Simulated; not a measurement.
# Li5Sn2, PBE: a self-consistent calculation at fixed positions

Program: an electronic-structure code (development build), plane waves with its own PAW datasets. The cell is a crystal's, with a point defect. It was generated, and needn't be a real material.

## Input

Lengths are in Å, energies in eV and positions fractional. Keys for the starting density, mixing and convergence are left out.

```yaml
crystal:
  lattice:
    - [2.330403, 4.079393, 0.0383]
    - [-2.352706, 4.09227, 0.011145]
    - [0.045302, -2.684079, 6.531777]
  atoms:
    - { symbol: Li, position: [0.083026, 0.072709, 0.220079] }
    - { symbol: Sn, position: [0.916834, 0.931998, 0.772451] }
    - { symbol: Li, position: [0.503443, 0.499982, 0.498111] }
    - { symbol: Li, position: [0.209424, 0.215166, 0.631029] }
    - { symbol: Sn, position: [0.769256, 0.792888, 0.375294] }
    - { symbol: Li, position: [0.332352, 0.365758, 0.048924] }
    - { symbol: Li, position: [0.650534, 0.646816, 0.942907] }
kpoints:
  mp_grid: { grid: [5, 5, 3], shift: [0.5, 0.0, 0.0] }
magnetization:
  spin_polarized: false
scf:
  occupations: { method: fermi_dirac, width: 0.0131 }
  lower_state_search: "off"
hamiltonian:
  pseudopotentials: { kind: paw }
  xc: pbe
basis:
  ecutwfc: 420
```

## Result

- Free energy: -13074.2973 eV per cell, -1867.7568 eV per atom (its zero depends on the PAW datasets)
- Energy extrapolated to zero smearing: -13074.2969 eV per cell
- Valence electrons: 43
- k-points at the start of the run: 38
- Spin: not polarised

Electrons near each atom are the smooth valence density's integral over a sphere (radii in Å: Li 1.40, Sn 1.40). The spheres may overlap, only waves up to 11 Å⁻¹ are summed, and the values aren't ionic charges.

| Atom | Electrons |
|---|---|
| Li 1 | 2.70 |
| Sn 2 | 12.37 |
| Li 3 | 2.70 |
| Li 4 | 2.71 |
| Sn 5 | 12.39 |
| Li 6 | 2.53 |
| Li 7 | 2.69 |

Long-wave Fourier components of the smooth valence density, as its integral over the cell times exp(-iG·r), in electrons:

| h k l | d, Å | Re | Im |
|---|---|---|---|
| 0 0 1 | 6.548 | -5.94 | 2.93 |
| 1 1 -1 | 3.990 | 10.6 | -10.9 |
| 0 1 0 | 3.985 | 9.36 | 10.9 |
| 1 0 0 | 3.982 | 7.86 | 11.8 |
| 1 1 0 | 3.789 | -3.23 | 8.84 |
| 0 1 -1 | 3.768 | -3.12 | -10.2 |
| 1 0 -1 | 3.725 | -1.01 | -11.1 |
| 0 0 2 | 3.274 | -5.53 | 9.01 |
| 1 0 1 | 3.151 | 1.46 | 0.78 |
| 0 1 1 | 3.129 | 1.07 | 0.57 |
| 1 1 -2 | 3.122 | -0.25 | 0.10 |
| 1 1 1 | 2.849 | 0.24 | 6.47 |
| 0 1 -2 | 2.833 | 0.23 | -5.13 |
| 1 0 -2 | 2.799 | 1.42 | -4.31 |

This state isn't known to be the ground state.
